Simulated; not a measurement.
# Au8Li2K4Ta2, a composed functional: a self-consistent calculation at fixed positions

Program: an electronic-structure code (development build), plane waves with its own PAW datasets. The cell is disordered. It was generated, and needn't be a real material.

## Input

Lengths are in Å, energies in eV and positions fractional. Keys for the starting density, mixing and convergence are left out.

```yaml
crystal:
  lattice:
    - [7.428705, -0.555553, 0.131283]
    - [-0.193029, 7.188845, 0.055243]
    - [0.689889, -1.117034, 7.009199]
  atoms:
    - { symbol: Au, position: [0.9963, 0.81669, 0.475062] }
    - { symbol: Au, position: [0.226109, 0.188171, 0.80349] }
    - { symbol: Au, position: [0.688786, 0.965277, 0.593106] }
    - { symbol: Au, position: [0.144568, 0.395771, 0.474073] }
    - { symbol: Au, position: [0.077693, 0.364654, 0.123086] }
    - { symbol: Au, position: [0.228402, 0.690727, 0.04582] }
    - { symbol: Au, position: [0.267132, 0.701577, 0.680826] }
    - { symbol: Au, position: [0.146066, 0.066248, 0.259122] }
    - { symbol: Li, position: [0.72838, 0.640775, 0.658549] }
    - { symbol: Li, position: [0.535579, 0.844585, 0.910154] }
    - { symbol: K, position: [0.518641, 0.294996, 0.507494] }
    - { symbol: K, position: [0.8582, 0.320843, 0.793872] }
    - { symbol: Ta, position: [0.489634, 0.218559, 0.057324] }
    - { symbol: Ta, position: [0.414134, 0.859927, 0.353365] }
    - { symbol: K, position: [0.934291, 0.904458, 0.929332] }
    - { symbol: K, position: [0.738277, 0.59149, 0.216298] }
kpoints:
  mp_grid: { grid: [3, 3, 3], shift: [0.5, 0.5, 0.0] }
magnetization:
  spin_polarized: false
scf:
  occupations: { method: fermi_dirac }
  lower_state_search: "off"
hamiltonian:
  pseudopotentials: { kind: paw }
  xc: { exchange: rpbe, correlation: vwn5 }
basis:
  ecutwfc: 420
```

## Result

- Free energy: -132778.6563 eV per cell, -8298.6660 eV per atom (its zero depends on the PAW datasets)
- Energy extrapolated to zero smearing: -132778.4240 eV per cell
- Valence electrons: 220
- k-points at the start of the run: 14
- Spin: not polarised

Electrons near each atom are the smooth valence density's integral over a sphere (radii in Å: Au 1.40, Li 1.40, K 1.40, Ta 1.40). The spheres may overlap, only waves up to 11 Å⁻¹ are summed, and the values aren't ionic charges.

| Atom | Electrons |
|---|---|
| Au 1 | 17.95 |
| Au 2 | 17.90 |
| Au 3 | 17.96 |
| Au 4 | 17.97 |
| Au 5 | 18.07 |
| Au 6 | 17.97 |
| Au 7 | 17.95 |
| Au 8 | 18.03 |
| Li 9 | 2.74 |
| Li 10 | 2.86 |
| K 11 | 8.00 |
| K 12 | 8.01 |
| Ta 13 | 10.88 |
| Ta 14 | 10.90 |
| K 15 | 7.97 |
| K 16 | 7.97 |

Long-wave Fourier components of the smooth valence density, as its integral over the cell times exp(-iG·r), in electrons:

| h k l | d, Å | Re | Im |
|---|---|---|---|
| 1 0 0 | 7.366 | 30.3 | -56.5 |
| 0 1 0 | 7.083 | 13.4 | 1.56 |
| 0 0 1 | 7.004 | -14.6 | -3.92 |
| 1 0 1 | 5.386 | -9.00 | -23.3 |
| 0 1 -1 | 5.373 | -8.82 | -21.5 |
| 1 -1 0 | 5.334 | -4.57 | 14.0 |
| 1 1 0 | 4.904 | -14.8 | 9.76 |
| 1 0 -1 | 4.814 | 9.46 | -1.22 |
| 1 -1 1 | 4.687 | -17.9 | -13.2 |
| 0 1 1 | 4.663 | -14.5 | -11.6 |
| 1 1 -1 | 4.061 | 25.7 | -25.1 |
| 1 1 1 | 3.975 | -12.9 | -10.4 |
| 1 -1 -1 | 3.906 | 7.30 | 0.17 |
| 2 0 0 | 3.683 | -20.4 | -36.9 |

This state isn't known to be the ground state.
